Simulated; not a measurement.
# Al15P16, r2SCAN: a self-consistent calculation at fixed positions

Program: an electronic-structure code (development build), plane waves with its own PAW datasets. The cell is a crystal's, with a point defect. It was generated, and needn't be a real material.

## Input

Lengths are in Å, energies in eV and positions fractional. Keys for the starting density, mixing and convergence are left out.

```yaml
crystal:
  lattice:
    - [-5.52552153, 5.52552153, 5.52552153]
    - [5.52552153, -5.52552153, 5.52552153]
    - [5.52552153, 5.52552153, -5.52552153]
  atoms:
    - { symbol: Al, position: [0.0, 0.25, 0.75] }
    - { symbol: Al, position: [0.0, 0.5, 0.5] }
    - { symbol: Al, position: [0.0, 0.75, 0.25] }
    - { symbol: Al, position: [0.25, 0.0, 0.75] }
    - { symbol: Al, position: [0.25, 0.25, 0.5] }
    - { symbol: Al, position: [0.25, 0.5, 0.25] }
    - { symbol: Al, position: [0.25, 0.75, 0.0] }
    - { symbol: Al, position: [0.5, 0.0, 0.5] }
    - { symbol: Al, position: [0.5, 0.25, 0.25] }
    - { symbol: Al, position: [0.5, 0.5, 0.0] }
    - { symbol: Al, position: [0.5, 0.75, 0.75] }
    - { symbol: Al, position: [0.75, 0.0, 0.25] }
    - { symbol: Al, position: [0.75, 0.25, 0.0] }
    - { symbol: Al, position: [0.75, 0.5, 0.75] }
    - { symbol: Al, position: [0.75, 0.75, 0.5] }
    - { symbol: P, position: [0.25, 0.25, 0.25], spin: 0.75 }
    - { symbol: P, position: [0.25, 0.5, 0.0] }
    - { symbol: P, position: [0.25, 0.75, 0.75] }
    - { symbol: P, position: [0.25, 0.0, 0.5] }
    - { symbol: P, position: [0.5, 0.25, 0.0] }
    - { symbol: P, position: [0.5, 0.5, 0.75] }
    - { symbol: P, position: [0.5, 0.75, 0.5] }
    - { symbol: P, position: [0.5, 0.0, 0.25] }
    - { symbol: P, position: [0.75, 0.25, 0.75] }
    - { symbol: P, position: [0.75, 0.5, 0.5] }
    - { symbol: P, position: [0.75, 0.75, 0.25] }
    - { symbol: P, position: [0.75, 0.0, 0.0], spin: 0.75 }
    - { symbol: P, position: [0.0, 0.25, 0.5] }
    - { symbol: P, position: [0.0, 0.5, 0.25] }
    - { symbol: P, position: [0.0, 0.75, 0.0], spin: 0.75 }
    - { symbol: P, position: [0.0, 0.0, 0.75], spin: 0.75 }
kpoints:
  mp_grid: { grid: [3, 3, 3], shift: [0.0, 0.0, 0.0] }
magnetization:
  spin_polarized: true
scf:
  occupations: { method: fermi_dirac, width: 0.0229 }
hamiltonian:
  pseudopotentials: { kind: paw }
  xc: r2scan
basis:
  ecutwfc: 500
```

## Result

- Free energy: -20271.0081 eV per cell, -653.9035 eV per atom (its zero depends on the PAW datasets)
- Energy extrapolated to zero smearing: -20271.0081 eV per cell
- Valence electrons: 125
- k-points at the start of the run: 4
- Spin: collinear
- Total spin moment of the cell: about 3.0 μB

Electrons near each atom are the smooth valence density's integral over a sphere (radii in Å: Al 1.40, P 1.39). The spheres may overlap, only waves up to 11 Å⁻¹ are summed, and the values aren't ionic charges. The spin moments are the program's own, from other spheres that don't overlap.

| Atom | Electrons | Spin moment, μB |
|---|---|---|
| Al 1 | 2.23 | 0.00 |
| Al 2 | 2.23 | 0.01 |
| Al 3 | 2.23 | 0.00 |
| Al 4 | 2.23 | 0.00 |
| Al 5 | 2.23 | 0.00 |
| Al 6 | 2.23 | 0.00 |
| Al 7 | 2.23 | 0.00 |
| Al 8 | 2.23 | 0.01 |
| Al 9 | 2.23 | 0.00 |
| Al 10 | 2.23 | 0.01 |
| Al 11 | 2.23 | 0.00 |
| Al 12 | 2.23 | 0.00 |
| Al 13 | 2.23 | 0.00 |
| Al 14 | 2.23 | 0.00 |
| Al 15 | 2.23 | 0.00 |
| P 16 | 4.48 | 0.32 |
| P 17 | 4.74 | 0.02 |
| P 18 | 4.74 | 0.02 |
| P 19 | 4.74 | 0.02 |
| P 20 | 4.74 | 0.02 |
| P 21 | 4.74 | 0.02 |
| P 22 | 4.74 | 0.02 |
| P 23 | 4.74 | 0.02 |
| P 24 | 4.74 | 0.02 |
| P 25 | 4.74 | 0.02 |
| P 26 | 4.74 | 0.02 |
| P 27 | 4.48 | 0.32 |
| P 28 | 4.74 | 0.02 |
| P 29 | 4.74 | 0.02 |
| P 30 | 4.48 | 0.32 |
| P 31 | 4.48 | 0.32 |

Long-wave Fourier components of the smooth valence density, as its integral over the cell times exp(-iG·r), in electrons:

| h k l | d, Å | Re | Im |
|---|---|---|---|
| 0 0 1 | 7.814 | -2.30 | 0.00 |
| 0 1 0 | 7.814 | -2.30 | 0.00 |
| 0 1 -1 | 7.814 | -2.30 | 0.00 |
| 1 0 0 | 7.814 | -2.30 | 0.00 |
| 1 0 -1 | 7.814 | -2.30 | 0.00 |
| 1 -1 0 | 7.814 | -2.30 | 0.00 |
| 1 1 -1 | 5.526 | -1.79 | 0.00 |
| 1 -1 1 | 5.526 | -1.79 | 0.00 |
| 1 -1 -1 | 5.526 | -1.79 | 0.00 |
| 0 2 -1 | 4.512 | -1.37 | 0.07 |
| 1 1 0 | 4.512 | -1.37 | -0.07 |
| 1 1 -2 | 4.512 | -1.37 | -0.07 |
| 2 0 -1 | 4.512 | -1.37 | 0.07 |
| 0 1 1 | 4.512 | -1.37 | -0.07 |

This state isn't known to be the ground state.
